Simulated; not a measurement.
# Pd2SbMn, a composed functional: a self-consistent calculation at fixed positions

Program: an electronic-structure code (development build), plane waves with its own PAW datasets. The cell is a known structure type with other elements put in, then strained and with its atoms displaced. It was generated, and needn't be a real material.

## Input

Lengths are in Å, energies in eV and positions fractional. Keys for the starting density, mixing and convergence are left out.

```yaml
crystal:
  lattice:
    - [0.017281, 3.240877, 3.189745]
    - [3.203341, -0.006598, 3.213624]
    - [3.238255, 3.29967, -0.041512]
  atoms:
    - { symbol: Pd, position: [0.50384, 0.520185, 0.466017] }
    - { symbol: Sb, position: [0.737899, 0.743823, 0.797173] }
    - { symbol: Mn, position: [0.203643, 0.215801, 0.330052] }
    - { symbol: Pd, position: [0.023541, 0.998131, 0.968766] }
kpoints:
  mp_grid: { grid: [5, 5, 5], shift: [0.5, 0.5, 0.0] }
magnetization:
  spin_polarized: false
scf:
  occupations: { method: fermi_dirac, width: 0.1213 }
  lower_state_search: "off"
hamiltonian:
  pseudopotentials: { kind: paw }
  xc: { exchange: r2scan, correlation: pbe }
basis:
  ecutwfc: 500
```

## Result

- Free energy: -24371.0256 eV per cell, -6092.7564 eV per atom (its zero depends on the PAW datasets)
- Energy extrapolated to zero smearing: -24370.8825 eV per cell
- Valence electrons: 66
- k-points at the start of the run: 63
- Spin: not polarised

Electrons near each atom are the smooth valence density's integral over a sphere (radii in Å: Pd 1.40, Sb 1.40, Mn 1.40). The spheres may overlap, only waves up to 11 Å⁻¹ are summed, and the values aren't ionic charges.

| Atom | Electrons |
|---|---|
| Pd 1 | 17.42 |
| Sb 2 | 13.18 |
| Mn 3 | 14.30 |
| Pd 4 | 17.43 |

Long-wave Fourier components of the smooth valence density, as the integral over the cell of the density times exp(-iG·r), in electrons:

| h k l | d, Å | Re | Im |
|---|---|---|---|
| 0 0 1 | 3.788 | -2.60 | -0.52 |
| 0 1 0 | 3.734 | 2.21 | 0.83 |
| 1 1 1 | 3.724 | -1.91 | 1.45 |
| 1 0 0 | 3.698 | 2.43 | -2.51 |
| 1 0 1 | 3.273 | 4.75 | 7.38 |
| 1 1 0 | 3.222 | 5.64 | -9.96 |
| 0 1 1 | 3.212 | 4.88 | 9.14 |
| 0 1 -1 | 2.319 | 30.4 | 3.23 |
| 1 1 2 | 2.311 | 31.0 | -2.51 |
| 1 0 -1 | 2.281 | 29.2 | 3.42 |
| 1 -1 0 | 2.274 | 32.7 | 0.39 |
| 2 1 1 | 2.273 | 32.4 | 1.32 |
| 1 2 1 | 2.269 | 32.5 | 0.96 |
| 1 0 2 | 1.988 | 2.44 | -0.51 |

This state isn't known to be the ground state. Spin polarisation was switched off, and a magnetic state may lie much lower.
